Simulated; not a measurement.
# Cd2Hg2O4, a composed functional: a self-consistent calculation at fixed positions

Program: an electronic-structure code (development build), plane waves with its own PAW datasets. The cell is strained, with displaced atoms. It was generated, and needn't be a real material.

## Input

Lengths are in Å, energies in eV and positions fractional. Keys for the starting density, mixing and convergence are left out.

```yaml
crystal:
  lattice:
    - [3.071099, 5.344506, -0.000929]
    - [3.065494, -1.778291, 0.002613]
    - [0.130162, 0.003119, -6.074843]
  atoms:
    - { symbol: Cd, position: [0.023827, 0.954694, 0.985454] }
    - { symbol: Cd, position: [0.486656, 0.47969, 0.993839] }
    - { symbol: Hg, position: [0.225986, 0.694377, 0.515071] }
    - { symbol: Hg, position: [0.675285, 0.239826, 0.473177] }
    - { symbol: O, position: [0.177642, 0.506039, 0.230395] }
    - { symbol: O, position: [0.676997, 0.988653, 0.188838] }
    - { symbol: O, position: [0.363522, 0.977539, 0.794557] }
    - { symbol: O, position: [0.887394, 0.460618, 0.768839] }
kpoints:
  mp_grid: { grid: [3, 5, 3], shift: [0.5, 0.5, 0.0] }
magnetization:
  spin_polarized: false
scf:
  occupations: { method: fermi_dirac }
  lower_state_search: "off"
hamiltonian:
  pseudopotentials: { kind: paw }
  xc: { exchange: rpw86, correlation: lyp }
basis:
  ecutwfc: 420
```

## Result

- Free energy: -46647.2236 eV per cell, -5830.9029 eV per atom (its zero depends on the PAW datasets)
- Energy extrapolated to zero smearing: -46647.2186 eV per cell
- Valence electrons: 104
- k-points at the start of the run: 23
- Spin: not polarised

Electrons near each atom are the smooth valence density's integral over a sphere (radii in Å: Cd 1.40, Hg 1.40, O 0.95). The spheres may overlap, only waves up to 11 Å⁻¹ are summed, and the values aren't ionic charges.

| Atom | Electrons |
|---|---|
| Cd 1 | 18.56 |
| Cd 2 | 18.60 |
| Hg 3 | 18.76 |
| Hg 4 | 18.58 |
| O 5 | 5.65 |
| O 6 | 5.59 |
| O 7 | 5.57 |
| O 8 | 5.47 |

Long-wave Fourier components of the smooth valence density, as its integral over the cell times exp(-iG·r), in electrons:

| h k l | d, Å | Re | Im |
|---|---|---|---|
| 1 0 0 | 6.164 | -4.82 | -6.42 |
| 0 0 1 | 6.075 | 5.92 | 1.24 |
| 1 0 1 | 4.351 | 7.51 | 1.19 |
| 1 0 -1 | 4.302 | -0.75 | -4.37 |
| 0 1 0 | 3.543 | -4.27 | 1.46 |
| 0 1 1 | 3.084 | 2.38 | 3.32 |
| 2 0 0 | 3.082 | 1.46 | -13.9 |
| 1 -1 0 | 3.078 | -9.40 | -5.63 |
| 1 1 0 | 3.066 | 39.5 | 17.6 |
| 0 1 -1 | 3.038 | 7.40 | 2.45 |
| 0 0 2 | 3.038 | 35.1 | 4.45 |
| 2 0 1 | 2.761 | 25.3 | 17.7 |
| 1 1 1 | 2.761 | 17.3 | -6.57 |
| 1 -1 -1 | 2.756 | 32.3 | -1.60 |

This state isn't known to be the ground state.
